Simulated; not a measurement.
# FeF6Rb2K, CAM-B3LYP: a self-consistent calculation at fixed positions

Program: an electronic-structure code (development build), plane waves with its own PAW datasets. The cell matches entry 1518173 of the Crystallography Open Database, at 1.044 times its volume per atom.

## Input

Lengths are in Å, energies in eV and positions fractional. Keys for the starting density, mixing and convergence are left out.

```yaml
crystal:
  lattice:
    - [0.0, 4.498119, 4.498119]
    - [4.498119, 0.0, 4.498119]
    - [4.498119, 4.498119, 0.0]
  atoms:
    - { symbol: Fe, position: [0.0, 0.0, 0.0] }
    - { symbol: F, position: [0.7843, 0.2157, 0.2157] }
    - { symbol: F, position: [0.2157, 0.7843, 0.2157] }
    - { symbol: F, position: [0.2157, 0.7843, 0.7843] }
    - { symbol: F, position: [0.7843, 0.2157, 0.7843] }
    - { symbol: F, position: [0.2157, 0.2157, 0.7843] }
    - { symbol: F, position: [0.7843, 0.7843, 0.2157] }
    - { symbol: Rb, position: [0.25, 0.25, 0.25] }
    - { symbol: Rb, position: [0.75, 0.75, 0.75] }
    - { symbol: K, position: [0.5, 0.5, 0.5] }
kpoints:
  mp_grid: { grid: [2, 2, 2], shift: [0, 0, 0] }
magnetization:
  spin_polarized: false
scf:
  occupations: { method: fermi_dirac }
hamiltonian:
  pseudopotentials: { kind: paw }
  xc: cam_b3lyp
basis:
  ecutwfc: 420
```

## Result

The hybrid ran on the mesh above. Its free energy and density were then corrected to a 4×4×4 mesh, by adding the change that a BLYP run showed between the two meshes.

- Free energy: -17466.0138 eV per cell, -1746.6014 eV per atom (its zero depends on the PAW datasets)
- Valence electrons: 85
- k-points at the start of the run: 3
- Spin: not polarised

Electrons near each atom are the smooth valence density's integral over a sphere (radii in Å: Fe 1.40, F 0.96, Rb 1.40, K 1.40). The spheres may overlap, only waves up to 11 Å⁻¹ are summed, and the values aren't ionic charges.

| Atom | Electrons |
|---|---|
| Fe 1 | 16.15 |
| F 2 | 6.71 |
| F 3 | 6.71 |
| F 4 | 6.71 |
| F 5 | 6.71 |
| F 6 | 6.71 |
| F 7 | 6.71 |
| Rb 8 | 7.42 |
| Rb 9 | 7.42 |
| K 10 | 7.90 |

Long-wave Fourier components of the smooth valence density, as its integral over the cell times exp(-iG·r), in electrons:

| h k l | d, Å | Re | Im |
|---|---|---|---|
| 0 0 1 | 5.194 | 15.1 | 0.00 |
| 0 1 0 | 5.194 | 15.1 | 0.00 |
| 1 0 0 | 5.194 | 15.1 | 0.00 |
| 1 1 1 | 5.194 | 15.1 | 0.00 |
| 0 1 1 | 4.498 | 21.7 | 0.00 |
| 1 0 1 | 4.498 | 21.7 | 0.00 |
| 1 1 0 | 4.498 | 21.7 | 0.00 |
| 0 1 -1 | 3.181 | 16.4 | 0.00 |
| 1 0 -1 | 3.181 | 16.4 | 0.00 |
| 1 1 2 | 3.181 | 16.4 | 0.00 |
| 1 2 1 | 3.181 | 16.4 | 0.00 |
| 1 -1 0 | 3.181 | 16.4 | 0.00 |
| 2 1 1 | 3.181 | 16.4 | 0.00 |
| 0 1 2 | 2.712 | 4.10 | 0.00 |

This state isn't known to be the ground state.
